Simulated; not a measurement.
# Bi3Co12, PBE: a self-consistent calculation at fixed positions

Program: an electronic-structure code (development build), plane waves with its own PAW datasets. The cell is a known structure type with other elements put in, then strained and with its atoms displaced. It was generated, and needn't be a real material.

## Input

Lengths are in Å, energies in eV and positions fractional. Keys for the starting density, mixing and convergence are left out.

```yaml
crystal:
  lattice:
    - [5.297865, 0.006915, 0.000648]
    - [2.637258, -9.00497, -0.042977]
    - [0.943203, -0.023771, -5.180012]
  atoms:
    - { symbol: Bi, position: [0.303433, 0.273875, 0.201862] }
    - { symbol: Bi, position: [0.587889, 0.702456, 0.189321] }
    - { symbol: Co, position: [0.289862, 0.998675, 0.965976] }
    - { symbol: Bi, position: [0.775023, 0.953265, 0.903046] }
    - { symbol: Co, position: [0.618007, 0.984128, 0.329458] }
    - { symbol: Co, position: [0.823774, 0.203632, 0.099873] }
    - { symbol: Co, position: [0.046623, 0.753678, 0.054501] }
    - { symbol: Co, position: [0.462191, 0.215203, 0.667442] }
    - { symbol: Co, position: [0.643639, 0.771048, 0.617461] }
    - { symbol: Co, position: [0.07544, 0.181625, 0.548106] }
    - { symbol: Co, position: [0.12801, 0.831679, 0.554226] }
    - { symbol: Co, position: [0.853355, 0.459889, 0.40823] }
    - { symbol: Co, position: [0.284102, 0.522131, 0.410594] }
    - { symbol: Co, position: [0.099869, 0.471701, 0.898917] }
    - { symbol: Co, position: [0.529272, 0.480521, 0.898636] }
kpoints:
  mp_grid: { grid: [4, 2, 4], shift: [0.5, 0.5, 0.5] }
magnetization:
  spin_polarized: false
scf:
  occupations: { method: fermi_dirac }
  lower_state_search: "off"
hamiltonian:
  pseudopotentials: { kind: paw }
  xc: pbe
basis:
  ecutwfc: 420
```

## Result

- Free energy: -98685.4185 eV per cell, -6579.0279 eV per atom (its zero depends on the PAW datasets)
- Energy extrapolated to zero smearing: -98684.6576 eV per cell
- Valence electrons: 249
- k-points at the start of the run: 16
- Spin: not polarised

Electrons near each atom are the smooth valence density's integral over a sphere (radii in Å: Bi 1.40, Co 1.39). The spheres may overlap, only waves up to 11 Å⁻¹ are summed, and the values aren't ionic charges.

| Atom | Electrons |
|---|---|
| Bi 1 | 13.22 |
| Bi 2 | 13.06 |
| Co 3 | 16.41 |
| Bi 4 | 13.47 |
| Co 5 | 16.74 |
| Co 6 | 16.36 |
| Co 7 | 16.74 |
| Co 8 | 16.38 |
| Co 9 | 16.52 |
| Co 10 | 16.58 |
| Co 11 | 16.36 |
| Co 12 | 16.39 |
| Co 13 | 16.38 |
| Co 14 | 16.46 |
| Co 15 | 16.30 |

Long-wave Fourier components of the smooth valence density, as its integral over the cell times exp(-iG·r), in electrons:

| h k l | d, Å | Re | Im |
|---|---|---|---|
| 0 1 0 | 9.008 | 0.96 | -1.09 |
| 0 0 1 | 5.180 | 2.86 | -4.81 |
| 1 0 0 | 5.013 | -2.28 | -7.05 |
| 1 1 0 | 5.001 | -15.7 | 12.3 |
| 0 1 1 | 4.509 | 2.76 | 4.71 |
| 0 2 0 | 4.504 | 2.12 | 9.75 |
| 0 1 -1 | 4.472 | 3.68 | -4.74 |
| 1 1 1 | 3.960 | 11.1 | 14.1 |
| 1 0 1 | 3.953 | 12.6 | -0.65 |
| 1 -1 0 | 3.945 | 5.49 | 9.19 |
| 1 2 0 | 3.928 | -13.4 | 2.88 |
| 0 2 1 | 3.415 | 8.04 | -0.95 |
| 0 2 -1 | 3.383 | 24.3 | 0.45 |
| 1 2 1 | 3.367 | 3.35 | -11.4 |

This state isn't known to be the ground state.
